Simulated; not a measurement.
# NaF11Zr2Pd, a composed functional: a self-consistent calculation at fixed positions

Program: an electronic-structure code (development build), plane waves with its own PAW datasets. The cell is disordered. It was generated, and needn't be a real material.

## Input

Lengths are in Å, energies in eV and positions fractional. Keys for the starting density, mixing and convergence are left out.

```yaml
crystal:
  lattice:
    - [6.164891, 0.330019, 0.647854]
    - [0.110241, 6.197221, -0.732582]
    - [0.0608, 0.974452, 5.959671]
  atoms:
    - { symbol: Na, position: [0.261454, 0.488787, 0.912665] }
    - { symbol: F, position: [0.743772, 0.033152, 0.72659] }
    - { symbol: F, position: [0.824739, 0.366122, 0.845211] }
    - { symbol: F, position: [0.573018, 0.775927, 0.843249] }
    - { symbol: F, position: [0.602304, 0.40211, 0.132213] }
    - { symbol: F, position: [0.428687, 0.100802, 0.778174] }
    - { symbol: Zr, position: [0.02231, 0.98846, 0.075587] }
    - { symbol: Zr, position: [0.441856, 0.744787, 0.38876] }
    - { symbol: Pd, position: [0.090535, 0.188029, 0.5565] }
    - { symbol: F, position: [0.585185, 0.135728, 0.489316] }
    - { symbol: F, position: [0.608152, 0.12687, 0.006702] }
    - { symbol: F, position: [0.027824, 0.588439, 0.52159] }
    - { symbol: F, position: [0.819052, 0.605355, 0.132722] }
    - { symbol: F, position: [0.39217, 0.175665, 0.248133] }
    - { symbol: F, position: [0.799561, 0.306362, 0.328094] }
kpoints:
  mp_grid: { grid: [3, 3, 3], shift: [0.5, 0.0, 0.0] }
magnetization:
  spin_polarized: false
scf:
  occupations: { method: fermi_dirac }
  lower_state_search: "off"
hamiltonian:
  pseudopotentials: { kind: paw }
  xc: { exchange: pbe, correlation: none }
basis:
  ecutwfc: 420
```

## Result

- Free energy: -25414.3510 eV per cell, -1694.2901 eV per atom (its zero depends on the PAW datasets)
- Energy extrapolated to zero smearing: -25414.0996 eV per cell
- Valence electrons: 128
- k-points at the start of the run: 14
- Spin: not polarised

Electrons near each atom are the smooth valence density's integral over a sphere (radii in Å: Na 1.40, F 0.96, Zr 1.40, Pd 1.40). The spheres may overlap, only waves up to 11 Å⁻¹ are summed, and the values aren't ionic charges.

| Atom | Electrons |
|---|---|
| Na 1 | 8.15 |
| F 2 | 6.51 |
| F 3 | 6.52 |
| F 4 | 6.53 |
| F 5 | 6.53 |
| F 6 | 6.54 |
| Zr 7 | 9.38 |
| Zr 8 | 9.35 |
| Pd 9 | 16.75 |
| F 10 | 6.53 |
| F 11 | 6.51 |
| F 12 | 6.54 |
| F 13 | 6.54 |
| F 14 | 6.55 |
| F 15 | 6.53 |

Long-wave Fourier components of the smooth valence density, as its integral over the cell times exp(-iG·r), in electrons:

| h k l | d, Å | Re | Im |
|---|---|---|---|
| 0 1 0 | 6.226 | 8.93 | -26.9 |
| 1 0 0 | 6.153 | -5.55 | 9.91 |
| 0 0 1 | 5.990 | 0.03 | 1.53 |
| 1 0 1 | 4.573 | -7.68 | 14.2 |
| 1 1 0 | 4.497 | -4.62 | -6.38 |
| 0 1 1 | 4.401 | -3.88 | 14.8 |
| 1 -1 0 | 4.265 | -10.3 | 2.55 |
| 0 1 -1 | 4.237 | -8.67 | -1.53 |
| 1 0 -1 | 4.057 | -12.5 | 7.34 |
| 1 1 1 | 3.812 | 3.20 | 0.78 |
| 1 -1 1 | 3.571 | -14.8 | -13.8 |
| 1 1 -1 | 3.414 | 11.4 | 22.3 |
| 1 -1 -1 | 3.385 | 26.4 | -7.28 |
| 0 2 0 | 3.113 | -3.75 | -24.2 |

This state isn't known to be the ground state.
